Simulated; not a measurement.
# F12Br2Au2, a composed functional: a self-consistent calculation at fixed positions

Program: an electronic-structure code (development build), plane waves with its own PAW datasets. The cell is a known structure type with other elements put in, at an estimated volume, with no exact symmetry. It was generated, and needn't be a real material.

## Input

Lengths are in Å, energies in eV and positions fractional. Keys for the starting density, mixing and convergence are left out.

```yaml
crystal:
  lattice:
    - [5.26774082, -0.01160258, -0.04065639]
    - [-0.01249068, 5.79068471, 0.08404616]
    - [-1.74427353, 0.12728594, 8.52725096]
  atoms:
    - { symbol: F, position: [0.357503, 0.058308, 0.284484] }
    - { symbol: F, position: [0.650316, 0.55687, 0.706758] }
    - { symbol: F, position: [0.815184, 0.907055, 0.424872] }
    - { symbol: F, position: [0.205924, 0.384605, 0.576898] }
    - { symbol: F, position: [0.7227, 0.45608, 0.373134] }
    - { symbol: F, position: [0.283767, 0.952657, 0.634448] }
    - { symbol: F, position: [0.284436, 0.007863, 0.962434] }
    - { symbol: F, position: [0.693434, 0.518716, 0.055665] }
    - { symbol: F, position: [0.170278, 0.433838, 0.920408] }
    - { symbol: F, position: [0.802343, 0.93737, 0.0727] }
    - { symbol: Br, position: [0.455245, 0.245912, 0.681306] }
    - { symbol: Br, position: [0.558159, 0.760402, 0.331889] }
    - { symbol: Au, position: [0.254974, 0.248097, 0.081763] }
    - { symbol: Au, position: [0.751878, 0.730346, 0.915941] }
    - { symbol: F, position: [0.219504, 0.55431, 0.242255] }
    - { symbol: F, position: [0.751468, 0.054425, 0.763786] }
kpoints:
  mp_grid: { grid: [4, 3, 2], shift: [0.0, 0.5, 0.0] }
magnetization:
  spin_polarized: false
scf:
  occupations: { method: gaussian, width: 0.0124 }
  lower_state_search: "off"
hamiltonian:
  pseudopotentials: { kind: paw }
  xc:
    exchange: { pbe: { weight: 1.0, kappa: 0.986, mu: 0.2558 } }
    correlation: pbe
basis:
  ecutwfc: 420
```

## Result

- Free energy: -41766.3824 eV per cell, -2610.3989 eV per atom (its zero depends on the PAW datasets)
- Energy extrapolated to zero smearing: -41766.3824 eV per cell
- Valence electrons: 136
- k-points at the start of the run: 14
- Spin: not polarised

Electrons near each atom are the smooth valence density's integral over a sphere (radii in Å: F 0.96, Br 1.40, Au 1.40). The spheres may overlap, only waves up to 11 Å⁻¹ are summed, and the values aren't ionic charges.

| Atom | Electrons |
|---|---|
| F 1 | 6.69 |
| F 2 | 6.66 |
| F 3 | 6.75 |
| F 4 | 6.80 |
| F 5 | 6.59 |
| F 6 | 6.61 |
| F 7 | 6.77 |
| F 8 | 6.78 |
| F 9 | 6.85 |
| F 10 | 6.74 |
| Br 11 | 7.20 |
| Br 12 | 6.80 |
| Au 13 | 18.61 |
| Au 14 | 18.37 |
| F 15 | 6.60 |
| F 16 | 6.68 |

Long-wave Fourier components of the smooth valence density, as its integral over the cell times exp(-iG·r), in electrons:

| h k l | d, Å | Re | Im |
|---|---|---|---|
| 0 0 1 | 8.511 | 26.3 | 0.12 |
| 0 1 0 | 5.789 | -0.78 | -0.46 |
| 1 0 0 | 5.153 | -12.4 | 0.63 |
| 1 0 -1 | 4.880 | 16.1 | 0.02 |
| 0 1 1 | 4.852 | -4.47 | 2.19 |
| 0 1 -1 | 4.723 | 2.68 | -1.75 |
| 0 0 2 | 4.255 | 10.3 | -0.48 |
| 1 0 1 | 4.051 | -6.77 | -0.72 |
| 1 1 0 | 3.852 | -38.7 | -2.64 |
| 1 -1 0 | 3.846 | 36.5 | -4.01 |
| 1 -1 -1 | 3.759 | 20.3 | -2.60 |
| 1 1 -1 | 3.704 | -22.6 | -2.30 |
| 1 0 -2 | 3.678 | 38.5 | -2.87 |
| 0 1 2 | 3.477 | -22.9 | -0.88 |

This state isn't known to be the ground state.
